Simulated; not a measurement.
# S4Ti2, PBE: a self-consistent calculation at fixed positions

Program: an electronic-structure code (development build), plane waves with its own PAW datasets. The cell is strained, with displaced atoms. It was generated, and needn't be a real material.

## Input

Lengths are in Å, energies in eV and positions fractional. Keys for the starting density, mixing and convergence are left out.

```yaml
crystal:
  lattice:
    - [5.132356, 2.962641, -0.000433]
    - [-1.71097, 2.962962, -7.0e-05]
    - [3.42136, -0.00047, 5.710674]
  atoms:
    - { symbol: S, position: [0.025154, 0.639943, 0.275584] }
    - { symbol: S, position: [0.528861, 0.150094, 0.243424] }
    - { symbol: S, position: [0.457304, 0.830217, 0.747068] }
    - { symbol: S, position: [0.964812, 0.317269, 0.744921] }
    - { symbol: Ti, position: [0.00946, 0.006042, 0.984214] }
    - { symbol: Ti, position: [0.505193, 0.493078, 0.001061] }
kpoints:
  mp_grid: { grid: [4, 6, 3], shift: [0.5, 0.5, 0.0] }
magnetization:
  spin_polarized: false
scf:
  occupations: { method: gaussian, width: 0.2895 }
  lower_state_search: "off"
hamiltonian:
  pseudopotentials: { kind: paw }
  xc: pbe
basis:
  ecutwfc: 420
```

## Result

- Free energy: -8614.8897 eV per cell, -1435.8149 eV per atom (its zero depends on the PAW datasets)
- Energy extrapolated to zero smearing: -8614.8732 eV per cell
- Valence electrons: 48
- k-points at the start of the run: 36
- Spin: not polarised

Electrons near each atom are the smooth valence density's integral over a sphere (radii in Å: S 1.32, Ti 1.40). The spheres may overlap, only waves up to 11 Å⁻¹ are summed, and the values aren't ionic charges.

| Atom | Electrons |
|---|---|
| S 1 | 5.22 |
| S 2 | 5.38 |
| S 3 | 5.36 |
| S 4 | 5.40 |
| Ti 5 | 11.03 |
| Ti 6 | 11.08 |

Long-wave Fourier components of the smooth valence density, as its integral over the cell times exp(-iG·r), in electrons:

| h k l | d, Å | Re | Im |
|---|---|---|---|
| 0 0 1 | 5.711 | 19.3 | 0.96 |
| 1 0 0 | 5.261 | 0.06 | -0.38 |
| 1 0 1 | 5.260 | -0.65 | 0.97 |
| 0 1 -1 | 3.278 | 0.38 | -2.28 |
| 0 1 0 | 3.277 | 0.08 | -0.89 |
| 1 0 -1 | 3.203 | -0.92 | -0.99 |
| 1 0 2 | 3.203 | 0.20 | 2.56 |
| 1 -1 1 | 2.963 | 7.20 | 0.50 |
| 2 0 1 | 2.963 | 9.76 | -0.91 |
| 1 1 0 | 2.963 | 10.8 | -1.15 |
| 0 0 2 | 2.855 | 4.28 | 1.61 |
| 1 -1 0 | 2.630 | 7.14 | -0.27 |
| 2 0 0 | 2.630 | 20.1 | -0.61 |
| 1 -1 2 | 2.630 | 18.5 | -0.09 |

This state isn't known to be the ground state.
